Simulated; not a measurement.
# CaZn3, PBE: a self-consistent calculation at fixed positions

Program: an electronic-structure code (development build), plane waves with its own PAW datasets. The cell is a known structure type with other elements put in, at an estimated volume. It was generated, and needn't be a real material.

## Input

Lengths are in Å, energies in eV and positions fractional. Keys for the starting density, mixing and convergence are left out.

```yaml
crystal:
  lattice:
    - [4.129073, 0.0, 0.0]
    - [0.0, 4.129073, 0.0]
    - [0.0, 0.0, 4.129073]
  atoms:
    - { symbol: Ca, position: [0.0, 0.0, 0.0] }
    - { symbol: Zn, position: [0.0, 0.5, 0.5] }
    - { symbol: Zn, position: [0.5, 0.0, 0.5] }
    - { symbol: Zn, position: [0.5, 0.5, 0.0] }
kpoints:
  mp_grid: { grid: [4, 4, 4], shift: [0.5, 0.5, 0.5] }
magnetization:
  spin_polarized: false
scf:
  occupations: { method: fermi_dirac }
  lower_state_search: "off"
hamiltonian:
  pseudopotentials: { kind: paw }
  xc: pbe
basis:
  ecutwfc: 420
```

## Result

- Free energy: -11774.1202 eV per cell, -2943.5300 eV per atom (its zero depends on the PAW datasets)
- Energy extrapolated to zero smearing: -11774.0852 eV per cell
- Valence electrons: 46
- k-points at the start of the run: 4
- Spin: not polarised

Electrons near each atom are the smooth valence density's integral over a sphere (radii in Å: Ca 1.40, Zn 1.40). The spheres may overlap, only waves up to 11 Å⁻¹ are summed, and the values aren't ionic charges.

| Atom | Electrons |
|---|---|
| Ca 1 | 8.73 |
| Zn 2 | 11.24 |
| Zn 3 | 11.24 |
| Zn 4 | 11.24 |

Long-wave Fourier components of the smooth valence density, as its integral over the cell times exp(-iG·r), in electrons:

| h k l | d, Å | Re | Im |
|---|---|---|---|
| 0 0 1 | 4.129 | -2.68 | 0.00 |
| 0 1 0 | 4.129 | -2.68 | 0.00 |
| 1 0 0 | 4.129 | -2.68 | 0.00 |
| 0 1 1 | 2.920 | -2.82 | 0.00 |
| 0 1 -1 | 2.920 | -2.82 | 0.00 |
| 1 0 1 | 2.920 | -2.82 | 0.00 |
| 1 0 -1 | 2.920 | -2.82 | 0.00 |
| 1 1 0 | 2.920 | -2.82 | 0.00 |
| 1 -1 0 | 2.920 | -2.82 | 0.00 |
| 1 1 1 | 2.384 | 26.3 | 0.00 |
| 1 1 -1 | 2.384 | 26.3 | 0.00 |
| 1 -1 1 | 2.384 | 26.3 | 0.00 |
| 1 -1 -1 | 2.384 | 26.3 | 0.00 |
| 0 0 2 | 2.064 | 23.3 | 0.00 |

This state isn't known to be the ground state.
